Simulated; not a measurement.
# HfSnPd, PBE: a self-consistent calculation at fixed positions

Program: an electronic-structure code (development build), plane waves with its own PAW datasets. The cell is a known structure type with other elements put in, at an estimated volume. It was generated, and needn't be a real material.

## Input

Lengths are in Å, energies in eV and positions fractional. Keys for the starting density, mixing and convergence are left out.

```yaml
crystal:
  lattice:
    - [0.0, 3.212814, 3.212814]
    - [3.212814, 0.0, 3.212814]
    - [3.212814, 3.212814, 0.0]
  atoms:
    - { symbol: Hf, position: [0.0, 0.0, 0.0] }
    - { symbol: Sn, position: [0.25, 0.25, 0.25] }
    - { symbol: Pd, position: [0.5, 0.5, 0.5] }
kpoints:
  mp_grid: { grid: [5, 5, 5], shift: [0.0, 0.0, 0.0] }
magnetization:
  spin_polarized: false
scf:
  occupations: { method: cold, width: 0.0303 }
  lower_state_search: "off"
hamiltonian:
  pseudopotentials: { kind: paw }
  xc: pbe
basis:
  ecutwfc: 420
```

## Result

- Free energy: -28718.7758 eV per cell, -9572.9253 eV per atom (its zero depends on the PAW datasets)
- Energy extrapolated to zero smearing: -28718.7758 eV per cell
- Valence electrons: 58
- k-points at the start of the run: 10
- Spin: not polarised

Electrons near each atom are the smooth valence density's integral over a sphere (radii in Å: Hf 1.40, Sn 1.40, Pd 1.40). The spheres may overlap, only waves up to 11 Å⁻¹ are summed, and the values aren't ionic charges.

| Atom | Electrons |
|---|---|
| Hf 1 | 23.86 |
| Sn 2 | 12.68 |
| Pd 3 | 17.29 |

Long-wave Fourier components of the smooth valence density, as its integral over the cell times exp(-iG·r), in electrons:

| h k l | d, Å | Re | Im |
|---|---|---|---|
| 0 0 1 | 3.710 | 6.06 | -9.60 |
| 0 1 0 | 3.710 | 6.06 | -9.60 |
| 1 0 0 | 3.710 | 6.06 | -9.60 |
| 1 1 1 | 3.710 | 6.06 | 9.60 |
| 0 1 1 | 3.213 | 21.6 | 0.00 |
| 1 0 1 | 3.213 | 21.6 | 0.00 |
| 1 1 0 | 3.213 | 21.6 | 0.00 |
| 1 -1 0 | 2.272 | 28.8 | 0.00 |
| 0 1 -1 | 2.272 | 28.8 | 0.00 |
| 1 0 -1 | 2.272 | 28.8 | 0.00 |
| 1 1 2 | 2.272 | 28.8 | 0.00 |
| 1 2 1 | 2.272 | 28.8 | 0.00 |
| 2 1 1 | 2.272 | 28.8 | 0.00 |
| 0 1 2 | 1.937 | 4.72 | 4.89 |

This state isn't known to be the ground state.
